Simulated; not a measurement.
# Cu4Ru4Si4, r2SCAN: a self-consistent calculation at fixed positions

Program: an electronic-structure code (development build), plane waves with its own PAW datasets. The cell is a known structure type with other elements put in, then strained and with its atoms displaced. It was generated, and needn't be a real material.

## Input

Lengths are in Å, energies in eV and positions fractional. Keys for the starting density, mixing and convergence are left out.

```yaml
crystal:
  lattice:
    - [6.211251, -0.031626, 0.211801]
    - [-0.02006, 3.881181, 0.10018]
    - [0.249437, 0.186002, 6.717273]
  atoms:
    - { symbol: Cu, position: [0.005303, 0.238793, 0.191618] }
    - { symbol: Cu, position: [0.496562, 0.761794, 0.693573] }
    - { symbol: Cu, position: [0.518817, 0.225316, 0.33721] }
    - { symbol: Cu, position: [0.004668, 0.73769, 0.834227] }
    - { symbol: Ru, position: [0.132254, 0.247896, 0.540369] }
    - { symbol: Ru, position: [0.376531, 0.729397, 0.05523] }
    - { symbol: Ru, position: [0.631127, 0.239311, 0.922636] }
    - { symbol: Ru, position: [0.857329, 0.731148, 0.463271] }
    - { symbol: Si, position: [0.746951, 0.280631, 0.639433] }
    - { symbol: Si, position: [0.770609, 0.782551, 0.116796] }
    - { symbol: Si, position: [0.258296, 0.268119, 0.88916] }
    - { symbol: Si, position: [0.237721, 0.723487, 0.401899] }
kpoints:
  mp_grid: { grid: [3, 5, 3], shift: [0.5, 0.0, 0.0] }
magnetization:
  spin_polarized: false
scf:
  occupations: { method: fermi_dirac, width: 0.0958 }
  lower_state_search: "off"
hamiltonian:
  pseudopotentials: { kind: paw }
  xc: r2scan
basis:
  ecutwfc: 500
```

## Result

- Free energy: -52642.5828 eV per cell, -4386.8819 eV per atom (its zero depends on the PAW datasets)
- Energy extrapolated to zero smearing: -52642.4547 eV per cell
- Valence electrons: 156
- k-points at the start of the run: 23
- Spin: not polarised

Electrons near each atom are the smooth valence density's integral over a sphere (radii in Å: Cu 1.40, Ru 1.40, Si 1.40). The spheres may overlap, only waves up to 11 Å⁻¹ are summed, and the values aren't ionic charges.

| Atom | Electrons |
|---|---|
| Cu 1 | 18.66 |
| Cu 2 | 18.78 |
| Cu 3 | 18.49 |
| Cu 4 | 18.65 |
| Ru 5 | 15.74 |
| Ru 6 | 15.54 |
| Ru 7 | 15.87 |
| Ru 8 | 15.67 |
| Si 9 | 4.85 |
| Si 10 | 3.75 |
| Si 11 | 3.93 |
| Si 12 | 4.28 |

Long-wave Fourier components of the smooth valence density, as its integral over the cell times exp(-iG·r), in electrons:

| h k l | d, Å | Re | Im |
|---|---|---|---|
| 0 0 1 | 6.698 | -1.63 | 2.92 |
| 1 0 0 | 6.199 | -0.83 | 1.66 |
| 1 0 1 | 4.721 | -4.59 | -5.52 |
| 1 0 -1 | 4.395 | -2.12 | 1.99 |
| 0 1 0 | 3.877 | 1.02 | -0.08 |
| 0 1 1 | 3.437 | -37.9 | 2.84 |
| 0 0 2 | 3.349 | -3.68 | 8.31 |
| 1 -1 0 | 3.307 | -4.88 | 1.80 |
| 0 1 -1 | 3.279 | 36.1 | 7.23 |
| 1 1 0 | 3.268 | -2.62 | 0.33 |
| 2 0 0 | 3.099 | 50.2 | -4.68 |
| 1 0 2 | 3.039 | -12.7 | -3.53 |
| 1 1 1 | 3.038 | 23.3 | 1.55 |
| 1 -1 -1 | 2.974 | -23.2 | 4.99 |

This state isn't known to be the ground state.
